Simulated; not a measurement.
# Pd4Ce2In2, PBE: a self-consistent calculation at fixed positions

Program: an electronic-structure code (development build), plane waves with its own PAW datasets. The cell matches entry 1528222 of the Crystallography Open Database, at 1.031 times its volume per atom.

## Input

Lengths are in Å, energies in eV and positions fractional. Keys for the starting density, mixing and convergence are left out.

```yaml
crystal:
  lattice:
    - [4.67466832, 0.0, 0.0]
    - [-2.33733416, 4.04837874, 0.0]
    - [0.0, 0.0, 9.29185293]
  atoms:
    - { symbol: Pd, position: [0.3333, 0.6667, 0.5775], spin: 1.0 }
    - { symbol: Pd, position: [0.6666, 0.3333, 0.0775], spin: -1.0 }
    - { symbol: Pd, position: [0.3333, 0.6667, 0.9225], spin: 1.0 }
    - { symbol: Pd, position: [0.6667, 0.3334, 0.4225], spin: -1.0 }
    - { symbol: Ce, position: [0.3333, 0.6667, 0.25], spin: 1.0 }
    - { symbol: Ce, position: [0.6666, 0.3333, 0.75], spin: -1.0 }
    - { symbol: In, position: [0.0, 0.0, 0.0] }
    - { symbol: In, position: [0.0, 0.0, 0.5] }
kpoints:
  mp_grid: { grid: [5, 5, 2], shift: [0.0, 0.0, 0.0] }
magnetization:
  spin_polarized: true
scf:
  occupations: { method: gaussian, width: 0.0439 }
hamiltonian:
  pseudopotentials: { kind: paw }
  xc: pbe
basis:
  ecutwfc: 420
```

## Result

- Free energy: -52243.9092 eV per cell, -6530.4887 eV per atom (its zero depends on the PAW datasets)
- Energy extrapolated to zero smearing: -52243.9023 eV per cell
- Valence electrons: 122
- k-points at the start of the run: 26
- Spin: collinear
- Total spin moment of the cell: about 0.0 μB

Electrons near each atom are the smooth valence density's integral over a sphere (radii in Å: Pd 1.40, Ce 1.40, In 1.40). The spheres may overlap, only waves up to 11 Å⁻¹ are summed, and the values aren't ionic charges. The spin moments are the program's own, from other spheres that don't overlap.

| Atom | Electrons | Spin moment, μB |
|---|---|---|
| Pd 1 | 17.30 | 0.01 |
| Pd 2 | 17.30 | -0.01 |
| Pd 3 | 17.30 | 0.01 |
| Pd 4 | 17.30 | -0.01 |
| Ce 5 | 9.27 | 0.60 |
| Ce 6 | 9.27 | -0.60 |
| In 7 | 11.57 | 0.00 |
| In 8 | 11.57 | 0.00 |

Long-wave Fourier components of the smooth valence density, as its integral over the cell times exp(-iG·r), in electrons:

| h k l | d, Å | Re | Im |
|---|---|---|---|
| 0 0 2 | 4.646 | 38.2 | 0.00 |
| 1 0 0 | 4.048 | -16.2 | -0.01 |
| 1 -1 0 | 4.048 | -16.2 | -0.01 |
| 0 1 0 | 4.048 | -16.2 | 0.00 |
| 1 0 1 | 3.711 | 11.2 | 0.00 |
| 1 0 -1 | 3.711 | -11.2 | 0.00 |
| 1 -1 1 | 3.711 | -11.2 | 0.00 |
| 1 -1 -1 | 3.711 | 11.2 | 0.00 |
| 0 1 1 | 3.711 | -11.2 | 0.00 |
| 0 1 -1 | 3.711 | 11.2 | -0.01 |
| 1 0 2 | 3.052 | 6.74 | 0.00 |
| 1 0 -2 | 3.052 | 6.74 | -0.01 |
| 1 -1 2 | 3.052 | 6.74 | 0.00 |
| 1 -1 -2 | 3.052 | 6.74 | 0.00 |

This state isn't known to be the ground state. An open f shell has many self-consistent states, and a run often ends in a higher one.
